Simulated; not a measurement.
# O6Pb2TeMg, PBE: a self-consistent calculation at fixed positions

Program: an electronic-structure code (development build), plane waves with its own PAW datasets. The cell is strained, with displaced atoms. It was generated, and needn't be a real material.

## Input

Lengths are in Å, energies in eV and positions fractional. Keys for the starting density, mixing and convergence are left out.

```yaml
crystal:
  lattice:
    - [-0.099795, 3.86358, 3.964464]
    - [4.047418, -0.181433, 4.046102]
    - [3.979501, 3.877301, -0.113516]
  atoms:
    - { symbol: O, position: [0.739931, 0.256278, 0.259451] }
    - { symbol: O, position: [0.260566, 0.737538, 0.263571] }
    - { symbol: O, position: [0.260375, 0.73892, 0.739328] }
    - { symbol: O, position: [0.742489, 0.259997, 0.74481] }
    - { symbol: O, position: [0.258196, 0.262408, 0.737354] }
    - { symbol: O, position: [0.742294, 0.740593, 0.259506] }
    - { symbol: Pb, position: [0.249745, 0.249029, 0.243376] }
    - { symbol: Pb, position: [0.750434, 0.752156, 0.744354] }
    - { symbol: Te, position: [0.494801, 0.498252, 0.500224] }
    - { symbol: Mg, position: [0.998945, 0.00122, 6.8e-05] }
kpoints:
  mp_grid: { grid: [4, 4, 4], shift: [0.5, 0.0, 0.5] }
magnetization:
  spin_polarized: false
scf:
  occupations: { method: fermi_dirac }
  lower_state_search: "off"
hamiltonian:
  pseudopotentials: { kind: paw }
  xc: pbe
basis:
  ecutwfc: 420
```

## Result

- Free energy: -36120.2467 eV per cell, -3612.0247 eV per atom (its zero depends on the PAW datasets)
- Energy extrapolated to zero smearing: -36120.2467 eV per cell
- Valence electrons: 90
- k-points at the start of the run: 32
- Spin: not polarised

Electrons near each atom are the smooth valence density's integral over a sphere (radii in Å: O 0.95, Pb 1.40, Te 1.40, Mg 1.40). The spheres may overlap, only waves up to 11 Å⁻¹ are summed, and the values aren't ionic charges.

| Atom | Electrons |
|---|---|
| O 1 | 5.70 |
| O 2 | 5.77 |
| O 3 | 5.71 |
| O 4 | 5.72 |
| O 5 | 5.73 |
| O 6 | 5.69 |
| Pb 7 | 11.75 |
| Pb 8 | 11.75 |
| Te 9 | 15.28 |
| Mg 10 | 9.52 |

Long-wave Fourier components of the smooth valence density, as its integral over the cell times exp(-iG·r), in electrons:

| h k l | d, Å | Re | Im |
|---|---|---|---|
| 0 1 0 | 4.779 | -5.80 | -0.20 |
| 0 0 1 | 4.671 | -5.82 | 0.03 |
| 1 0 0 | 4.650 | -5.59 | -0.30 |
| 1 1 1 | 4.497 | -5.55 | -0.48 |
| 0 1 1 | 4.061 | 10.6 | -1.00 |
| 1 1 0 | 4.058 | 10.6 | 0.81 |
| 1 0 1 | 3.955 | 10.6 | 0.18 |
| 0 1 -1 | 2.904 | 21.5 | -0.58 |
| 1 -1 0 | 2.895 | 21.4 | 0.71 |
| 1 0 -1 | 2.884 | 21.3 | 0.09 |
| 1 2 1 | 2.857 | 21.1 | 0.46 |
| 1 1 2 | 2.775 | 20.6 | 1.68 |
| 2 1 1 | 2.766 | 20.5 | 1.63 |
| 1 2 0 | 2.479 | -1.03 | -0.50 |

This state isn't known to be the ground state.
